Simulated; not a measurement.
# Yb4Be4Rh4, a composed functional: a self-consistent calculation at fixed positions

Program: an electronic-structure code (development build), plane waves with its own PAW datasets. The cell is a known structure type with other elements put in, at an estimated volume. It was generated, and needn't be a real material.

## Input

Lengths are in Å, energies in eV and positions fractional. Keys for the starting density, mixing and convergence are left out.

```yaml
crystal:
  lattice:
    - [6.16213414, 0.0, 0.0]
    - [0.0, 3.6878186, 0.0]
    - [0.0, 0.0, 7.5716679]
  atoms:
    - { symbol: Yb, position: [0.03837, 0.25, 0.82488] }
    - { symbol: Yb, position: [0.46163, 0.75, 0.32488] }
    - { symbol: Yb, position: [0.53837, 0.25, 0.67512] }
    - { symbol: Yb, position: [0.96163, 0.75, 0.17512] }
    - { symbol: Be, position: [0.14215, 0.25, 0.44103] }
    - { symbol: Be, position: [0.35785, 0.75, 0.94103] }
    - { symbol: Be, position: [0.64215, 0.25, 0.05897] }
    - { symbol: Be, position: [0.85785, 0.75, 0.55897] }
    - { symbol: Rh, position: [0.74589, 0.25, 0.36541] }
    - { symbol: Rh, position: [0.75411, 0.75, 0.86541] }
    - { symbol: Rh, position: [0.24589, 0.25, 0.13459] }
    - { symbol: Rh, position: [0.25411, 0.75, 0.63459] }
kpoints:
  mp_grid: { grid: [3, 5, 3], shift: [0.0, 0.5, 0.0] }
magnetization:
  spin_polarized: false
scf:
  occupations: { method: methfessel_paxton, width: 0.0373 }
  lower_state_search: "off"
hamiltonian:
  pseudopotentials: { kind: paw }
  xc: { exchange: pbe, correlation: pbe }
basis:
  ecutwfc: 420
```

## Result

- Free energy: -81164.5316 eV per cell, -6763.7110 eV per atom (its zero depends on the PAW datasets)
- Energy extrapolated to zero smearing: -81164.5308 eV per cell
- Valence electrons: 172
- k-points at the start of the run: 12
- Spin: not polarised

Electrons near each atom are the smooth valence density's integral over a sphere (radii in Å: Yb 1.40, Be 1.31, Rh 1.40). The spheres may overlap, only waves up to 11 Å⁻¹ are summed, and the values aren't ionic charges.

| Atom | Electrons |
|---|---|
| Yb 1 | 22.55 |
| Yb 2 | 22.55 |
| Yb 3 | 22.55 |
| Yb 4 | 22.55 |
| Be 5 | 2.00 |
| Be 6 | 2.00 |
| Be 7 | 2.00 |
| Be 8 | 2.00 |
| Rh 9 | 16.67 |
| Rh 10 | 16.67 |
| Rh 11 | 16.67 |
| Rh 12 | 16.67 |

Long-wave Fourier components of the smooth valence density, as its integral over the cell times exp(-iG·r), in electrons:

| h k l | d, Å | Re | Im |
|---|---|---|---|
| 1 0 1 | 4.779 | 33.7 | 0.00 |
| 1 0 -1 | 4.779 | 33.7 | 0.00 |
| 0 0 2 | 3.786 | -47.0 | 0.00 |
| 0 1 1 | 3.316 | 26.1 | 0.00 |
| 0 1 -1 | 3.316 | -26.1 | 0.00 |
| 1 0 2 | 3.226 | -30.5 | 0.00 |
| 1 0 -2 | 3.226 | 30.5 | 0.00 |
| 2 0 0 | 3.081 | 14.7 | 0.00 |
| 1 1 1 | 2.920 | -33.3 | 0.00 |
| 1 1 -1 | 2.920 | -33.3 | 0.00 |
| 1 -1 1 | 2.920 | 33.3 | 0.00 |
| 1 -1 -1 | 2.920 | 33.3 | 0.00 |
| 2 0 1 | 2.854 | 24.0 | 0.00 |
| 2 0 -1 | 2.854 | -24.0 | 0.00 |

This state isn't known to be the ground state.
